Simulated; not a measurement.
# GaNb4S8, LDA: a self-consistent calculation at fixed positions

Program: an electronic-structure code (development build), plane waves with its own PAW datasets. The cell is a slab in vacuum. It was generated, and needn't be a real material.

## Input

Lengths are in Å, energies in eV and positions fractional. Keys for the starting density, mixing and convergence are left out.

```yaml
crystal:
  lattice:
    - [6.68026, 0.0, 0.0]
    - [-2.55627, 6.357263, 0.0]
    - [0.0, 0.0, 15.73691]
  atoms:
    - { symbol: Ga, position: [0.792483, 0.290459, 0.270676] }
    - { symbol: Nb, position: [0.716646, 0.719777, 0.12703] }
    - { symbol: Nb, position: [0.283616, 0.688184, 0.118766] }
    - { symbol: Nb, position: [0.114962, 0.968739, 0.347754] }
    - { symbol: Nb, position: [0.327712, 0.33313, 0.124445] }
    - { symbol: S, position: [0.078823, 0.426252, 0.02716] }
    - { symbol: S, position: [0.607852, 0.427782, 0.039664] }
    - { symbol: S, position: [0.439765, 0.621338, 0.229107] }
    - { symbol: S, position: [0.614342, 0.916788, 0.036788] }
    - { symbol: S, position: [0.458774, 0.116472, 0.216109] }
    - { symbol: S, position: [0.937291, 0.088409, 0.225723] }
    - { symbol: S, position: [0.068157, 0.898572, 0.070816] }
    - { symbol: S, position: [0.938247, 0.60903, 0.214229] }
kpoints:
  mp_grid: { grid: [3, 3, 1], shift: [0.0, 0.0, 0.0] }
magnetization:
  spin_polarized: false
scf:
  occupations: { method: fermi_dirac }
  lower_state_search: "off"
hamiltonian:
  pseudopotentials: { kind: paw }
  xc: lda
basis:
  ecutwfc: 420
```

## Result

- Free energy: -28433.7494 eV per cell, -2187.2115 eV per atom (its zero depends on the PAW datasets)
- Energy extrapolated to zero smearing: -28433.4627 eV per cell
- Valence electrons: 113
- k-points at the start of the run: 5
- Spin: not polarised

Electrons near each atom are the smooth valence density's integral over a sphere (radii in Å: Ga 1.40, Nb 1.40, S 1.32). The spheres may overlap, only waves up to 11 Å⁻¹ are summed, and the values aren't ionic charges.

| Atom | Electrons |
|---|---|
| Ga 1 | 12.45 |
| Nb 2 | 11.93 |
| Nb 3 | 11.86 |
| Nb 4 | 10.98 |
| Nb 5 | 11.69 |
| S 6 | 5.31 |
| S 7 | 5.52 |
| S 8 | 5.72 |
| S 9 | 5.36 |
| S 10 | 5.31 |
| S 11 | 5.43 |
| S 12 | 5.35 |
| S 13 | 5.48 |

Long-wave Fourier components of the smooth valence density, as the integral over the cell of the density times exp(-iG·r), in electrons:

| h k l | d, Å | Re | Im |
|---|---|---|---|
| 0 0 1 | 15.737 | 44.9 | -78.6 |
| 0 0 2 | 7.869 | -17.1 | -39.2 |
| 0 1 0 | 6.357 | -4.27 | 3.86 |
| 1 0 0 | 6.198 | 2.45 | -2.81 |
| 0 1 1 | 5.894 | -14.6 | 10.3 |
| 0 1 -1 | 5.894 | -14.3 | 8.07 |
| 1 0 1 | 5.767 | -10.6 | -5.80 |
| 1 0 -1 | 5.767 | -10.5 | 0.91 |
| 1 -1 0 | 5.604 | 7.13 | -1.44 |
| 1 -1 1 | 5.279 | 2.62 | 5.58 |
| 1 -1 -1 | 5.279 | 8.65 | 12.2 |
| 0 0 3 | 5.246 | -4.11 | -11.4 |
| 0 1 2 | 4.945 | 9.95 | 27.1 |
| 0 1 -2 | 4.945 | -15.8 | -7.96 |

This state isn't known to be the ground state.
